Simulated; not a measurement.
# Cl16Ag4Au4, a composed functional: a self-consistent calculation at fixed positions

Program: an electronic-structure code (development build), plane waves with its own PAW datasets. The cell is strained, with displaced atoms. It was generated, and needn't be a real material.

## Input

Lengths are in Å, energies in eV and positions fractional. Keys for the starting density, mixing and convergence are left out.

```yaml
crystal:
  lattice:
    - [-0.034382, 8.083992, 0.074132]
    - [3.005162, -1.984118, 5.383237]
    - [10.099078, -2.113306, -5.530315]
  atoms:
    - { symbol: Cl, position: [0.223881, 0.130399, 0.1489] }
    - { symbol: Cl, position: [0.729414, 0.130408, 0.143935] }
    - { symbol: Cl, position: [0.588318, 0.374797, 0.353171] }
    - { symbol: Cl, position: [0.085636, 0.365841, 0.352916] }
    - { symbol: Cl, position: [0.278442, 0.869451, 0.854687] }
    - { symbol: Cl, position: [0.772509, 0.868554, 0.849668] }
    - { symbol: Cl, position: [0.914083, 0.625595, 0.648309] }
    - { symbol: Cl, position: [0.415593, 0.631903, 0.6495] }
    - { symbol: Cl, position: [0.072968, 0.322828, 0.915655] }
    - { symbol: Cl, position: [0.573347, 0.31862, 0.913665] }
    - { symbol: Cl, position: [0.957765, 0.180593, 0.587659] }
    - { symbol: Cl, position: [0.450425, 0.175549, 0.590057] }
    - { symbol: Cl, position: [0.427265, 0.683492, 0.093343] }
    - { symbol: Cl, position: [0.931626, 0.673619, 0.090168] }
    - { symbol: Cl, position: [0.546658, 0.826057, 0.409463] }
    - { symbol: Cl, position: [0.04407, 0.81996, 0.409855] }
    - { symbol: Ag, position: [0.249818, 0.248763, 0.753742] }
    - { symbol: Ag, position: [0.745965, 0.25488, 0.752329] }
    - { symbol: Ag, position: [0.254319, 0.753038, 0.247162] }
    - { symbol: Ag, position: [0.75205, 0.752256, 0.251725] }
    - { symbol: Au, position: [0.999226, 0.002652, 0.004367] }
    - { symbol: Au, position: [0.499557, 0.996784, 0.000236] }
    - { symbol: Au, position: [0.504507, 0.503478, 0.50111] }
    - { symbol: Au, position: [0.999638, 0.499099, 0.498152] }
kpoints:
  mp_grid: { grid: [3, 3, 2], shift: [0.0, 0.5, 0.0] }
magnetization:
  spin_polarized: false
scf:
  occupations: { method: fermi_dirac, width: 0.0184 }
  lower_state_search: "off"
hamiltonian:
  pseudopotentials: { kind: paw }
  xc: { exchange: r2scan, correlation: pbesol }
basis:
  ecutwfc: 500
```

## Result

- Free energy: -100556.7774 eV per cell, -4189.8657 eV per atom (its zero depends on the PAW datasets)
- Energy extrapolated to zero smearing: -100556.7774 eV per cell
- Valence electrons: 264
- k-points at the start of the run: 10
- Spin: not polarised

Electrons near each atom are the smooth valence density's integral over a sphere (radii in Å: Cl 1.28, Ag 1.40, Au 1.40). The spheres may overlap, only waves up to 11 Å⁻¹ are summed, and the values aren't ionic charges.

| Atom | Electrons |
|---|---|
| Cl 1 | 6.31 |
| Cl 2 | 6.30 |
| Cl 3 | 6.28 |
| Cl 4 | 6.28 |
| Cl 5 | 6.32 |
| Cl 6 | 6.25 |
| Cl 7 | 6.27 |
| Cl 8 | 6.26 |
| Cl 9 | 6.32 |
| Cl 10 | 6.33 |
| Cl 11 | 6.33 |
| Cl 12 | 6.29 |
| Cl 13 | 6.35 |
| Cl 14 | 6.30 |
| Cl 15 | 6.30 |
| Cl 16 | 6.33 |
| Ag 17 | 17.86 |
| Ag 18 | 17.86 |
| Ag 19 | 17.89 |
| Ag 20 | 17.88 |
| Au 21 | 18.12 |
| Au 22 | 18.23 |
| Au 23 | 18.08 |
| Au 24 | 18.16 |

Long-wave Fourier components of the smooth valence density, as its integral over the cell times exp(-iG·r), in electrons:

| h k l | d, Å | Re | Im |
|---|---|---|---|
| 0 0 1 | 11.496 | 1.00 | -1.00 |
| 1 0 0 | 7.587 | -0.45 | 0.47 |
| 1 0 -1 | 6.925 | 0.03 | 0.26 |
| 0 1 0 | 6.177 | 0.21 | 0.26 |
| 1 0 1 | 5.870 | -0.23 | -2.48 |
| 0 0 2 | 5.748 | 5.51 | -0.04 |
| 1 -1 0 | 5.679 | -0.63 | 0.07 |
| 0 1 1 | 5.456 | 127 | -2.07 |
| 0 1 -1 | 5.426 | 4.47 | 0.47 |
| 1 -1 -1 | 5.399 | -2.42 | 1.06 |
| 1 0 -2 | 5.034 | 2.08 | 0.98 |
| 1 -1 1 | 4.831 | 0.18 | 0.51 |
| 1 -1 -2 | 4.355 | -1.00 | 1.05 |
| 1 0 2 | 4.233 | 0.09 | -0.13 |

This state isn't known to be the ground state.
